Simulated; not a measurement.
# Tm2Si2O7, PBE: a self-consistent calculation at fixed positions

Program: an electronic-structure code (development build), plane waves with its own PAW datasets. The cell is strained, with displaced atoms. It was generated, and needn't be a real material.

## Input

Lengths are in Å, energies in eV and positions fractional. Keys for the starting density, mixing and convergence are left out.

```yaml
crystal:
  lattice:
    - [3.393933, 4.41467, -0.010809]
    - [3.452941, -4.459859, 0.027756]
    - [0.950528, 0.013547, -4.64887]
  atoms:
    - { symbol: Tm, position: [0.702342, 0.323809, 0.499297] }
    - { symbol: Tm, position: [0.298097, 0.680974, 0.513363] }
    - { symbol: Si, position: [0.224547, 0.239408, 0.077347] }
    - { symbol: Si, position: [0.758227, 0.778962, 0.924592] }
    - { symbol: O, position: [0.366028, 0.376845, 0.767641] }
    - { symbol: O, position: [0.617297, 0.613437, 0.203748] }
    - { symbol: O, position: [0.014083, 0.978452, 0.003733] }
    - { symbol: O, position: [0.416945, 0.092146, 0.28451] }
    - { symbol: O, position: [0.904685, 0.622966, 0.69309] }
    - { symbol: O, position: [0.614978, 0.937579, 0.7205] }
    - { symbol: O, position: [0.066988, 0.392453, 0.258478] }
kpoints:
  mp_grid: { grid: [4, 4, 4], shift: [0.0, 0.5, 0.5] }
magnetization:
  spin_polarized: false
scf:
  occupations: { method: fermi_dirac }
  lower_state_search: "off"
hamiltonian:
  pseudopotentials: { kind: paw }
  xc: pbe
basis:
  ecutwfc: 420
```

## Result

- Free energy: -31079.9585 eV per cell, -2825.4508 eV per atom (its zero depends on the PAW datasets)
- Energy extrapolated to zero smearing: -31079.4704 eV per cell
- Valence electrons: 96
- k-points at the start of the run: 32
- Spin: not polarised

Electrons near each atom are the smooth valence density's integral over a sphere (radii in Å: Tm 1.40, Si 1.40, O 0.95). The spheres may overlap, only waves up to 11 Å⁻¹ are summed, and the values aren't ionic charges.

| Atom | Electrons |
|---|---|
| Tm 1 | 21.13 |
| Tm 2 | 20.95 |
| Si 3 | 6.37 |
| Si 4 | 6.97 |
| O 5 | 5.93 |
| O 6 | 5.95 |
| O 7 | 5.86 |
| O 8 | 5.71 |
| O 9 | 5.82 |
| O 10 | 5.82 |
| O 11 | 5.87 |

Long-wave Fourier components of the smooth valence density, as its integral over the cell times exp(-iG·r), in electrons:

| h k l | d, Å | Re | Im |
|---|---|---|---|
| 0 1 0 | 5.391 | -17.7 | 0.23 |
| 1 0 0 | 5.315 | -12.8 | 0.95 |
| 0 0 1 | 4.651 | -30.9 | 1.25 |
| 1 -1 0 | 4.437 | -15.7 | -1.38 |
| 0 1 1 | 3.825 | 11.6 | 0.72 |
| 1 0 1 | 3.820 | 10.8 | -1.43 |
| 1 1 0 | 3.356 | 16.7 | 1.20 |
| 0 1 -1 | 3.281 | 24.0 | -0.23 |
| 1 0 -1 | 3.249 | 16.1 | -0.34 |
| 1 -1 1 | 3.224 | 32.3 | 1.47 |
| 1 -1 -1 | 3.197 | 34.5 | 0.66 |
| 1 1 1 | 3.020 | -36.7 | 0.17 |
| 1 -2 0 | 2.721 | 22.2 | -1.21 |
| 0 2 0 | 2.695 | -9.02 | 0.90 |

This state isn't known to be the ground state.
